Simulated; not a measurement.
# Ca8N4H4, a composed functional: a self-consistent calculation at fixed positions

Program: an electronic-structure code (development build), plane waves with its own PAW datasets. The cell matches entry 4030718 of the Crystallography Open Database, at 1.046 times its volume per atom.

## Input

Lengths are in Å, energies in eV and positions fractional. Keys for the starting density, mixing and convergence are left out.

```yaml
crystal:
  lattice:
    - [0.0, 5.14517, 5.14517]
    - [5.14517, 0.0, 5.14517]
    - [5.14517, 5.14517, 0.0]
  atoms:
    - { symbol: Ca, position: [0.23899, 0.23899, 0.23899] }
    - { symbol: Ca, position: [0.21697, 0.76101, 0.76101] }
    - { symbol: Ca, position: [0.23899, 0.23899, 0.78303] }
    - { symbol: Ca, position: [0.76101, 0.21697, 0.76101] }
    - { symbol: Ca, position: [0.78303, 0.23899, 0.23899] }
    - { symbol: Ca, position: [0.76101, 0.76101, 0.76101] }
    - { symbol: Ca, position: [0.23899, 0.78303, 0.23899] }
    - { symbol: Ca, position: [0.76101, 0.76101, 0.21697] }
    - { symbol: "N", position: [0.0, 0.0, 0.0] }
    - { symbol: "N", position: [0.5, 0.0, 0.0] }
    - { symbol: "N", position: [0.0, 0.0, 0.5] }
    - { symbol: "N", position: [0.0, 0.5, 0.0] }
    - { symbol: H, position: [0.5, 0.5, 0.5] }
    - { symbol: H, position: [0.0, 0.5, 0.5] }
    - { symbol: H, position: [0.5, 0.5, 0.0] }
    - { symbol: H, position: [0.5, 0.0, 0.5] }
kpoints:
  mp_grid: { grid: [3, 3, 3], shift: [0.0, 0.0, 0.0] }
magnetization:
  spin_polarized: false
scf:
  occupations: { method: gaussian, width: 0.0387 }
  lower_state_search: "off"
hamiltonian:
  pseudopotentials: { kind: paw }
  xc:
    exchange: { pbe: { weight: 1.0, kappa: 0.642, mu: 0.252 } }
    correlation: { pbe: { weight: 1.0, beta: 0.0631 } }
basis:
  ecutwfc: 420
```

## Result

- Free energy: -16203.3506 eV per cell, -1012.7094 eV per atom (its zero depends on the PAW datasets)
- Energy extrapolated to zero smearing: -16203.3506 eV per cell
- Valence electrons: 104
- k-points at the start of the run: 4
- Spin: not polarised

Electrons near each atom are the smooth valence density's integral over a sphere (radii in Å: Ca 1.40, N 1.02, H 0.66). The spheres may overlap, only waves up to 11 Å⁻¹ are summed, and the values aren't ionic charges.

| Atom | Electrons |
|---|---|
| Ca 1 | 8.56 |
| Ca 2 | 8.56 |
| Ca 3 | 8.56 |
| Ca 4 | 8.56 |
| Ca 5 | 8.56 |
| Ca 6 | 8.56 |
| Ca 7 | 8.56 |
| Ca 8 | 8.56 |
| N 9 | 4.72 |
| N 10 | 4.72 |
| N 11 | 4.72 |
| N 12 | 4.72 |
| H 13 | 0.61 |
| H 14 | 0.61 |
| H 15 | 0.61 |
| H 16 | 0.61 |

Long-wave Fourier components of the smooth valence density, as its integral over the cell times exp(-iG·r), in electrons:

| h k l | d, Å | Re | Im |
|---|---|---|---|
| 0 0 1 | 5.941 | 14.8 | 0.00 |
| 0 1 0 | 5.941 | 14.8 | 0.00 |
| 1 0 0 | 5.941 | 14.8 | 0.00 |
| 1 1 1 | 5.941 | -14.8 | 0.00 |
| 0 1 -1 | 3.638 | 0.88 | 0.00 |
| 1 0 -1 | 3.638 | 0.88 | 0.00 |
| 1 1 2 | 3.638 | -0.88 | 0.00 |
| 1 2 1 | 3.638 | -0.88 | 0.00 |
| 1 -1 0 | 3.638 | 0.88 | 0.00 |
| 2 1 1 | 3.638 | -0.88 | 0.00 |
| 0 1 2 | 3.103 | 4.09 | 0.00 |
| 0 2 1 | 3.103 | 4.09 | 0.00 |
| 1 0 2 | 3.103 | 4.09 | 0.00 |
| 1 1 -1 | 3.103 | -4.09 | 0.00 |

This state isn't known to be the ground state.
